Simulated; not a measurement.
# Hg2Ge4Pr4, a composed functional: a self-consistent calculation at fixed positions

Program: an electronic-structure code (development build), plane waves with its own PAW datasets. The cell is a slab in vacuum. It was generated, and needn't be a real material.

## Input

Lengths are in Å, energies in eV and positions fractional. Keys for the starting density, mixing and convergence are left out.

```yaml
crystal:
  lattice:
    - [4.385207, 0.0, 0.0]
    - [-0.099558, 7.448789, 0.0]
    - [0.0, 0.0, 23.71462487]
  atoms:
    - { symbol: Hg, position: [0.95138, 0.020835, 0.64157139] }
    - { symbol: Hg, position: [0.007616, 0.507632, 0.4783606] }
    - { symbol: Ge, position: [0.978514, 0.380246, 0.59775781] }
    - { symbol: Ge, position: [0.996455, 0.126595, 0.44531655] }
    - { symbol: Ge, position: [0.998729, 0.621414, 0.35842861] }
    - { symbol: Ge, position: [0.955118, 0.883984, 0.5192516] }
    - { symbol: Pr, position: [0.473933, 0.201006, 0.53281098] }
    - { symbol: Pr, position: [0.493015, 0.324122, 0.38399569] }
    - { symbol: Pr, position: [0.492453, 0.82181, 0.43028176] }
    - { symbol: Pr, position: [0.511909, 0.69674, 0.58575393] }
kpoints:
  mp_grid: { grid: [4, 3, 1], shift: [0.5, 0.0, 0.0] }
magnetization:
  spin_polarized: false
scf:
  occupations: { method: fermi_dirac }
hamiltonian:
  pseudopotentials: { kind: paw }
  xc: { exchange: r2scan, correlation: pbesol }
efield:
  axis: 3
  dipole_correction: true
  amplitude: -0.163
basis:
  ecutwfc: 500
```

## Result

- Free energy: -72750.3083 eV per cell, -7275.0308 eV per atom (its zero depends on the PAW datasets)
- Energy extrapolated to zero smearing: -72749.6361 eV per cell
- Valence electrons: 148
- k-points at the start of the run: 6
- Spin: not polarised

Electrons near each atom are the smooth valence density's integral over a sphere (radii in Å: Hg 1.40, Ge 1.40, Pr 1.40). The spheres may overlap, only waves up to 11 Å⁻¹ are summed, and the values aren't ionic charges.

| Atom | Electrons |
|---|---|
| Hg 1 | 18.54 |
| Hg 2 | 18.63 |
| Ge 3 | 12.89 |
| Ge 4 | 13.13 |
| Ge 5 | 12.78 |
| Ge 6 | 13.15 |
| Pr 7 | 10.41 |
| Pr 8 | 10.37 |
| Pr 9 | 10.39 |
| Pr 10 | 10.34 |

Long-wave Fourier components of the smooth valence density, as its integral over the cell times exp(-iG·r), in electrons:

| h k l | d, Å | Re | Im |
|---|---|---|---|
| 0 0 1 | 23.715 | -124 | 2.23 |
| 0 0 2 | 11.857 | 66.3 | -2.01 |
| 0 0 3 | 7.905 | -9.49 | -1.28 |
| 0 1 0 | 7.449 | -0.83 | -1.97 |
| 0 1 1 | 7.106 | 6.15 | 18.7 |
| 0 1 -1 | 7.106 | -3.25 | -14.5 |
| 0 1 2 | 6.308 | -7.25 | -20.2 |
| 0 1 -2 | 6.308 | 2.82 | 16.5 |
| 0 0 4 | 5.929 | -18.9 | 6.14 |
| 0 1 3 | 5.421 | 1.58 | 3.93 |
| 0 1 -3 | 5.421 | 0.75 | -3.41 |
| 0 0 5 | 4.743 | 15.0 | -10.2 |
| 0 1 4 | 4.639 | 7.65 | 17.3 |
| 0 1 -4 | 4.639 | -3.60 | -11.7 |

This state isn't known to be the ground state.
